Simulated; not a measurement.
# NbF6Cs2, PBE: a self-consistent calculation at fixed positions

Program: an electronic-structure code (development build), plane waves with its own PAW datasets. The cell is a known structure type with other elements put in, then strained and with its atoms displaced. It was generated, and needn't be a real material.

## Input

Lengths are in Å, energies in eV and positions fractional. Keys for the starting density, mixing and convergence are left out.

```yaml
crystal:
  lattice:
    - [2.945599, 5.14151, -0.049335]
    - [-3.011387, 5.179493, 0.022133]
    - [-0.056514, -0.012419, 4.745776]
  atoms:
    - { symbol: Nb, position: [0.018594, 0.989226, 0.007498] }
    - { symbol: F, position: [0.147096, 0.657918, 0.228481] }
    - { symbol: F, position: [0.190675, 0.136005, 0.179017] }
    - { symbol: F, position: [0.720604, 0.117221, 0.174612] }
    - { symbol: F, position: [0.814129, 0.307701, 0.781484] }
    - { symbol: F, position: [0.379635, 0.841933, 0.820835] }
    - { symbol: F, position: [0.808941, 0.866232, 0.798699] }
    - { symbol: Cs, position: [0.332008, 0.331256, 0.697117] }
    - { symbol: Cs, position: [0.672456, 0.637831, 0.323111] }
kpoints:
  mp_grid: { grid: [4, 4, 4], shift: [0.0, 0.0, 0.0] }
magnetization:
  spin_polarized: false
scf:
  occupations: { method: fermi_dirac }
  lower_state_search: "off"
hamiltonian:
  pseudopotentials: { kind: paw }
  xc: pbe
basis:
  ecutwfc: 420
```

## Result

- Free energy: -20751.6701 eV per cell, -2305.7411 eV per atom (its zero depends on the PAW datasets)
- Energy extrapolated to zero smearing: -20751.5695 eV per cell
- Valence electrons: 73
- k-points at the start of the run: 36
- Spin: not polarised

Electrons near each atom are the smooth valence density's integral over a sphere (radii in Å: Nb 1.40, F 0.96, Cs 1.40). The spheres may overlap, only waves up to 11 Å⁻¹ are summed, and the values aren't ionic charges.

| Atom | Electrons |
|---|---|
| Nb 1 | 12.62 |
| F 2 | 6.74 |
| F 3 | 6.81 |
| F 4 | 6.87 |
| F 5 | 6.76 |
| F 6 | 6.73 |
| F 7 | 6.75 |
| Cs 8 | 6.75 |
| Cs 9 | 6.75 |

Long-wave Fourier components of the smooth valence density, as its integral over the cell times exp(-iG·r), in electrons:

| h k l | d, Å | Re | Im |
|---|---|---|---|
| 0 1 0 | 5.187 | 14.1 | 0.51 |
| 1 1 0 | 5.160 | 10.0 | -0.15 |
| 1 0 0 | 5.130 | 9.29 | 1.69 |
| 0 0 1 | 4.745 | 17.6 | 0.31 |
| 0 1 1 | 3.533 | 15.0 | 0.25 |
| 1 0 -1 | 3.525 | 14.3 | 3.93 |
| 1 1 -1 | 3.502 | 6.97 | -0.12 |
| 1 1 1 | 3.483 | 12.9 | -1.50 |
| 0 1 -1 | 3.470 | 14.7 | -0.95 |
| 1 0 1 | 3.443 | 3.94 | -5.27 |
| 1 2 0 | 2.995 | 1.89 | -2.92 |
| 1 -1 0 | 2.978 | 2.05 | 2.69 |
| 2 1 0 | 2.962 | 2.29 | 8.36 |
| 0 2 0 | 2.594 | -4.37 | -1.15 |

This state isn't known to be the ground state.
